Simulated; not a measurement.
# Ag2Ga2Se4, r2SCAN with spin-orbit coupling: a self-consistent calculation at fixed positions

Program: an electronic-structure code (development build), plane waves with its own PAW datasets. The cell matches entry 1509352 of the Crystallography Open Database, at 1.026 times its volume per atom.

## Input

Lengths are in Å, energies in eV and positions fractional. Keys for the starting density, mixing and convergence are left out.

```yaml
crystal:
  lattice:
    - [0.0, 6.044503, 0.0]
    - [6.044503, 0.0, 0.0]
    - [3.022252, 3.022252, -5.489088]
  atoms:
    - { symbol: Ag, position: [0.0, 0.0, 0.0] }
    - { symbol: Ag, position: [0.75, 0.25, 0.5] }
    - { symbol: Ga, position: [0.5, 0.5, 0.0] }
    - { symbol: Ga, position: [0.25, 0.75, 0.5] }
    - { symbol: Se, position: [0.375, 0.4133, 0.75] }
    - { symbol: Se, position: [0.5867, 0.125, 0.25] }
    - { symbol: Se, position: [0.875, 0.8367, 0.75] }
    - { symbol: Se, position: [0.1633, 0.625, 0.25] }
kpoints:
  mp_grid: { grid: [4, 4, 4], shift: [0.0, 0.0, 0.0] }
magnetization:
  noncollinear: true
  spin_orbit: true
scf:
  occupations: { method: fermi_dirac }
hamiltonian:
  pseudopotentials: { kind: paw_fr }
  xc: r2scan
basis:
  ecutwfc: 500
```

## Result

- Free energy: -44671.7899 eV per cell, -5583.9737 eV per atom (its zero depends on the PAW datasets)
- Energy extrapolated to zero smearing: -44671.7894 eV per cell
- Valence electrons: 128
- k-points at the start of the run: 13
- Spin: spinor wavefunctions, with every site's spin moment under 0.01 μB

Electrons near each atom are the smooth valence density's integral over a sphere (radii in Å: Ag 1.40, Ga 1.40, Se 1.40). The spheres may overlap, only waves up to 11 Å⁻¹ are summed, and the values aren't ionic charges.

| Atom | Electrons |
|---|---|
| Ag 1 | 18.02 |
| Ag 2 | 18.02 |
| Ga 3 | 12.14 |
| Ga 4 | 12.14 |
| Se 5 | 15.14 |
| Se 6 | 15.14 |
| Se 7 | 15.14 |
| Se 8 | 15.14 |

Long-wave Fourier components of the smooth valence density, as its integral over the cell times exp(-iG·r), in electrons:

| h k l | d, Å | Re | Im |
|---|---|---|---|
| 0 1 0 | 5.295 | 0.57 | -0.57 |
| 1 0 0 | 5.295 | 0.57 | 0.57 |
| 0 1 1 | 5.295 | 0.57 | 0.57 |
| 1 0 1 | 5.295 | 0.57 | -0.57 |
| 1 1 0 | 3.372 | 46.4 | 45.4 |
| 1 -1 1 | 3.372 | 46.4 | 45.4 |
| 1 -1 -1 | 3.372 | 46.4 | -45.4 |
| 1 1 2 | 3.372 | 46.4 | -45.4 |
| 0 1 -1 | 3.130 | 7.68 | 7.68 |
| 1 0 -1 | 3.130 | 7.68 | -7.68 |
| 0 1 2 | 3.130 | 7.68 | -7.68 |
| 1 0 2 | 3.130 | 7.68 | 7.68 |
| 0 2 1 | 3.022 | 2.31 | 0.00 |
| 2 0 1 | 3.022 | 2.31 | 0.00 |

This state isn't known to be the ground state.
